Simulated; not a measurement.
# ZrRb2Cl6, PBE: a self-consistent calculation at fixed positions

Program: an electronic-structure code (development build), plane waves with its own PAW datasets. The cell is disordered. It was generated, and needn't be a real material.

## Input

Lengths are in Å, energies in eV and positions fractional. Keys for the starting density, mixing and convergence are left out.

```yaml
crystal:
  lattice:
    - [6.218391, -0.241463, -0.571207]
    - [-0.30406, 6.418687, -1.084227]
    - [1.351801, 0.12217, 6.891231]
  atoms:
    - { symbol: Zr, position: [0.552543, 0.675568, 0.666956] }
    - { symbol: Rb, position: [0.025925, 0.935382, 0.20135] }
    - { symbol: Rb, position: [0.830737, 0.210922, 0.758096] }
    - { symbol: Cl, position: [0.302504, 0.279655, 0.503922] }
    - { symbol: Cl, position: [0.314247, 0.135186, 0.831739] }
    - { symbol: Cl, position: [0.579723, 0.627516, 0.230866] }
    - { symbol: Cl, position: [0.286489, 0.513398, 0.003343] }
    - { symbol: Cl, position: [0.477826, 0.238134, 0.154949] }
    - { symbol: Cl, position: [0.934524, 0.429836, 0.208863] }
kpoints:
  mp_grid: { grid: [3, 3, 3], shift: [0.0, 0.0, 0.5] }
magnetization:
  spin_polarized: false
scf:
  occupations: { method: fermi_dirac }
  lower_state_search: "off"
hamiltonian:
  pseudopotentials: { kind: paw }
  xc: pbe
basis:
  ecutwfc: 420
```

## Result

- Free energy: -17196.5078 eV per cell, -1910.7231 eV per atom (its zero depends on the PAW datasets)
- Energy extrapolated to zero smearing: -17196.3358 eV per cell
- Valence electrons: 72
- k-points at the start of the run: 14
- Spin: not polarised

Electrons near each atom are the smooth valence density's integral over a sphere (radii in Å: Zr 1.40, Rb 1.40, Cl 1.28). The spheres may overlap, only waves up to 11 Å⁻¹ are summed, and the values aren't ionic charges.

| Atom | Electrons |
|---|---|
| Zr 1 | 9.60 |
| Rb 2 | 7.45 |
| Rb 3 | 7.46 |
| Cl 4 | 6.13 |
| Cl 5 | 6.15 |
| Cl 6 | 6.15 |
| Cl 7 | 6.17 |
| Cl 8 | 6.17 |
| Cl 9 | 6.17 |

Long-wave Fourier components of the smooth valence density, as the integral over the cell of the density times exp(-iG·r), in electrons:

| h k l | d, Å | Re | Im |
|---|---|---|---|
| 0 0 1 | 6.909 | 6.54 | -3.06 |
| 0 1 0 | 6.428 | -8.47 | -9.80 |
| 1 0 0 | 6.208 | -9.90 | -4.53 |
| 0 1 -1 | 5.101 | -3.14 | -6.83 |
| 1 0 1 | 4.844 | 2.94 | -11.0 |
| 1 -1 0 | 4.592 | 14.6 | 2.84 |
| 1 0 -1 | 4.421 | 3.37 | 3.77 |
| 0 1 1 | 4.391 | 2.34 | 1.08 |
| 1 1 0 | 4.349 | 1.69 | -6.17 |
| 1 -1 1 | 4.175 | -15.3 | -4.77 |
| 1 1 -1 | 3.743 | -2.40 | 6.44 |
| 1 1 1 | 3.621 | 9.18 | 5.98 |
| 1 -1 -1 | 3.550 | 4.09 | -0.69 |
| 0 0 2 | 3.455 | -15.5 | -11.8 |

This state isn't known to be the ground state.
